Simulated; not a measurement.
# CdBiS2, a composed functional: a self-consistent calculation at fixed positions

Program: an electronic-structure code (development build), plane waves with its own PAW datasets. The cell is a known structure type with other elements put in, then strained and with its atoms displaced. It was generated, and needn't be a real material.

## Input

Lengths are in Å, energies in eV and positions fractional. Keys for the starting density, mixing and convergence are left out.

```yaml
crystal:
  lattice:
    - [1.765885, 3.158204, 0.045679]
    - [-1.83257, 3.196705, 0.047995]
    - [-0.004327, 0.101044, 7.10738]
  atoms:
    - { symbol: Cd, position: [0.983475, 0.006812, 0.994789] }
    - { symbol: Bi, position: [0.012223, 0.00688, 0.488747] }
    - { symbol: S, position: [0.328346, 0.335793, 0.251955] }
    - { symbol: S, position: [0.659091, 0.649355, 0.753667] }
kpoints:
  mp_grid: { grid: [4, 3, 2], shift: [0, 0, 0] }
magnetization:
  spin_polarized: false
scf:
  occupations: { method: fermi_dirac }
hamiltonian:
  pseudopotentials: { kind: paw }
  xc: { preset: r2scan0, exx: 0.196 }
basis:
  ecutwfc: 500
```

## Result

The hybrid ran on the mesh above. Its free energy and density were then corrected to a 6×6×3 mesh, by adding the change that an r2SCAN run showed between the two meshes.

- Free energy: -22488.7572 eV per cell, -5622.1893 eV per atom (its zero depends on the PAW datasets)
- Valence electrons: 47
- k-points at the start of the run: 14
- Spin: not polarised

Electrons near each atom are the smooth valence density's integral over a sphere (radii in Å: Cd 1.40, Bi 1.40, S 1.32). The spheres may overlap, only waves up to 11 Å⁻¹ are summed, and the values aren't ionic charges.

| Atom | Electrons |
|---|---|
| Cd 1 | 18.68 |
| Bi 2 | 12.79 |
| S 3 | 5.44 |
| S 4 | 5.39 |

Long-wave Fourier components of the smooth valence density, as its integral over the cell times exp(-iG·r), in electrons:

| h k l | d, Å | Re | Im |
|---|---|---|---|
| 0 0 1 | 7.105 | 5.44 | -0.28 |
| 0 0 2 | 3.553 | 17.1 | 2.50 |
| 1 1 0 | 3.176 | 19.6 | -0.35 |
| 0 1 0 | 3.159 | 19.0 | -1.08 |
| 1 0 0 | 3.103 | 18.9 | 0.70 |
| 1 1 1 | 2.931 | 10.1 | 1.92 |
| 0 1 1 | 2.903 | 1.44 | -0.47 |
| 0 1 -1 | 2.871 | 9.65 | 0.13 |
| 1 1 -1 | 2.869 | 1.33 | 1.30 |
| 1 0 1 | 2.857 | 1.29 | 1.72 |
| 1 0 -1 | 2.829 | 9.67 | 2.23 |
| 1 1 2 | 2.402 | 18.6 | 1.61 |
| 0 1 2 | 2.379 | 18.8 | 0.85 |
| 0 0 3 | 2.368 | 5.35 | -0.17 |

This state isn't known to be the ground state.
